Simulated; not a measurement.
# FGe, PBE: a self-consistent calculation at fixed positions

Program: an electronic-structure code (development build), plane waves with its own PAW datasets. The system is an isolated atom, molecule or cluster in a periodic box.

## Input

Lengths are in Å, energies in eV and positions fractional. Keys for the starting density, mixing and convergence are left out.

```yaml
crystal:
  lattice:
    - [12.680637, 0.0, 0.0]
    - [0.0, 12.860057, 0.0]
    - [0.0, 0.0, 12.021336]
  atoms:
    - { symbol: F, position: [0.543591704, 0.447213291, 0.480801025], spin: 1.0 }
    - { symbol: Ge, position: [0.456408296, 0.552786709, 0.519198975] }
kpoints:
  mp_grid: { grid: [1, 1, 1], shift: [0.0, 0.0, 0.0] }
magnetization:
  spin_polarized: true
scf:
  occupations: { method: gaussian, width: 0.0147 }
hamiltonian:
  pseudopotentials: { kind: paw }
  xc: pbe
basis:
  ecutwfc: 420
```

## Result

- Free energy: -5101.2980 eV per cell, -2550.6490 eV per atom (its zero depends on the PAW datasets)
- Energy extrapolated to zero smearing: -5101.2980 eV per cell
- Valence electrons: 21
- k-points at the start of the run: 1
- Spin: collinear
- Total spin moment of the cell: about 1.0 μB

Electrons near each atom are the smooth valence density's integral over a sphere (radii in Å: F 0.96, Ge 1.40). The spheres may overlap, only waves up to 11 Å⁻¹ are summed, and the values aren't ionic charges. The spin moments are the program's own, from other spheres that don't overlap.

| Atom | Electrons | Spin moment, μB |
|---|---|---|
| F 1 | 6.66 | 0.04 |
| Ge 2 | 12.78 | 0.10 |

Long-wave Fourier components of the smooth valence density, as its integral over the cell times exp(-iG·r), in electrons:

| h k l | d, Å | Re | Im |
|---|---|---|---|
| 0 1 0 | 12.860 | -19.4 | 2.06 |
| 1 0 0 | 12.681 | -19.7 | -1.70 |
| 0 0 1 | 12.021 | -20.3 | 0.75 |
| 1 1 0 | 9.029 | 20.1 | -0.35 |
| 1 -1 0 | 9.029 | 16.4 | 3.45 |
| 0 1 1 | 8.782 | 17.9 | -2.61 |
| 0 1 -1 | 8.782 | 19.6 | -1.27 |
| 1 0 1 | 8.724 | 19.7 | 0.90 |
| 1 0 -1 | 8.724 | 18.5 | 2.34 |
| 1 1 1 | 7.220 | -19.1 | 1.01 |
| 1 1 -1 | 7.220 | -19.7 | -0.38 |
| 1 -1 1 | 7.220 | -17.2 | -2.68 |
| 1 -1 -1 | 7.220 | -14.6 | -3.88 |
| 0 2 0 | 6.430 | 15.2 | -3.55 |

This state isn't known to be the ground state.
